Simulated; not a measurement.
# K2Al2Si2O8, PBE: a self-consistent calculation at fixed positions

Program: an electronic-structure code (development build), plane waves with its own PAW datasets. The cell is a slab in vacuum. It was generated, and needn't be a real material.

## Input

Lengths are in Å, energies in eV and positions fractional. Keys for the starting density, mixing and convergence are left out.

```yaml
crystal:
  lattice:
    - [8.807111, 0.0, 0.0]
    - [0.052855, -5.253767, 0.0]
    - [0.0, 0.0, 21.71272211]
  atoms:
    - { symbol: K, position: [0.244685, 0.576977, 0.56940939] }
    - { symbol: K, position: [0.749492, 0.581797, 0.5701571] }
    - { symbol: Al, position: [0.04445, 0.586353, 0.42748555] }
    - { symbol: Al, position: [0.547004, 0.085805, 0.50030533] }
    - { symbol: Si, position: [0.427685, 0.580793, 0.42784496] }
    - { symbol: Si, position: [0.933404, 0.077442, 0.50059152] }
    - { symbol: O, position: [0.489276, 0.884073, 0.43955041] }
    - { symbol: O, position: [0.990795, 0.277224, 0.44196419] }
    - { symbol: O, position: [0.493498, 0.975068, 0.57251445] }
    - { symbol: O, position: [0.992025, 0.793108, 0.48803289] }
    - { symbol: O, position: [0.492219, 0.404067, 0.48570644] }
    - { symbol: O, position: [0.992284, 0.194981, 0.56811886] }
    - { symbol: O, position: [0.250808, 0.582368, 0.43018955] }
    - { symbol: O, position: [0.755151, 0.078125, 0.49873466] }
kpoints:
  mp_grid: { grid: [2, 4, 1], shift: [0.0, 0.0, 0.0] }
magnetization:
  spin_polarized: false
scf:
  occupations: { method: fermi_dirac }
hamiltonian:
  pseudopotentials: { kind: paw }
  xc: pbe
basis:
  ecutwfc: 420
efield:
  axis: 3
  dipole_correction: true
```

## Result

- Free energy: -9970.6417 eV per cell, -712.1887 eV per atom (its zero depends on the PAW datasets)
- Energy extrapolated to zero smearing: -9970.5497 eV per cell
- Valence electrons: 80
- k-points at the start of the run: 6
- Spin: not polarised

Electrons near each atom are the smooth valence density's integral over a sphere (radii in Å: K 1.40, Al 1.40, Si 1.40, O 0.95). The spheres may overlap, only waves up to 11 Å⁻¹ are summed, and the values aren't ionic charges.

| Atom | Electrons |
|---|---|
| K 1 | 7.78 |
| K 2 | 7.80 |
| Al 3 | 3.44 |
| Al 4 | 4.18 |
| Si 5 | 5.86 |
| Si 6 | 7.06 |
| O 7 | 5.78 |
| O 8 | 5.81 |
| O 9 | 5.57 |
| O 10 | 5.88 |
| O 11 | 5.82 |
| O 12 | 5.66 |
| O 13 | 5.88 |
| O 14 | 5.91 |

Long-wave Fourier components of the smooth valence density, as the integral over the cell of the density times exp(-iG·r), in electrons:

| h k l | d, Å | Re | Im |
|---|---|---|---|
| 0 0 1 | 21.713 | -74.3 | 1.83 |
| 0 0 2 | 10.856 | 58.5 | -2.91 |
| 1 0 0 | 8.807 | 0.31 | 0.00 |
| 1 0 1 | 8.161 | -3.91 | -0.21 |
| 1 0 -1 | 8.161 | 2.86 | -1.28 |
| 0 0 3 | 7.238 | -36.9 | 2.67 |
| 1 0 2 | 6.839 | 6.98 | 1.79 |
| 1 0 -2 | 6.839 | -4.84 | 3.69 |
| 1 0 3 | 5.592 | -8.68 | -4.20 |
| 1 0 -3 | 5.592 | 5.30 | -6.57 |
| 0 0 4 | 5.428 | 14.5 | -0.88 |
| 0 1 0 | 5.254 | -4.11 | 2.53 |
| 0 1 1 | 5.106 | 3.62 | -1.36 |
| 0 1 -1 | 5.106 | 2.76 | -2.60 |

This state isn't known to be the ground state.
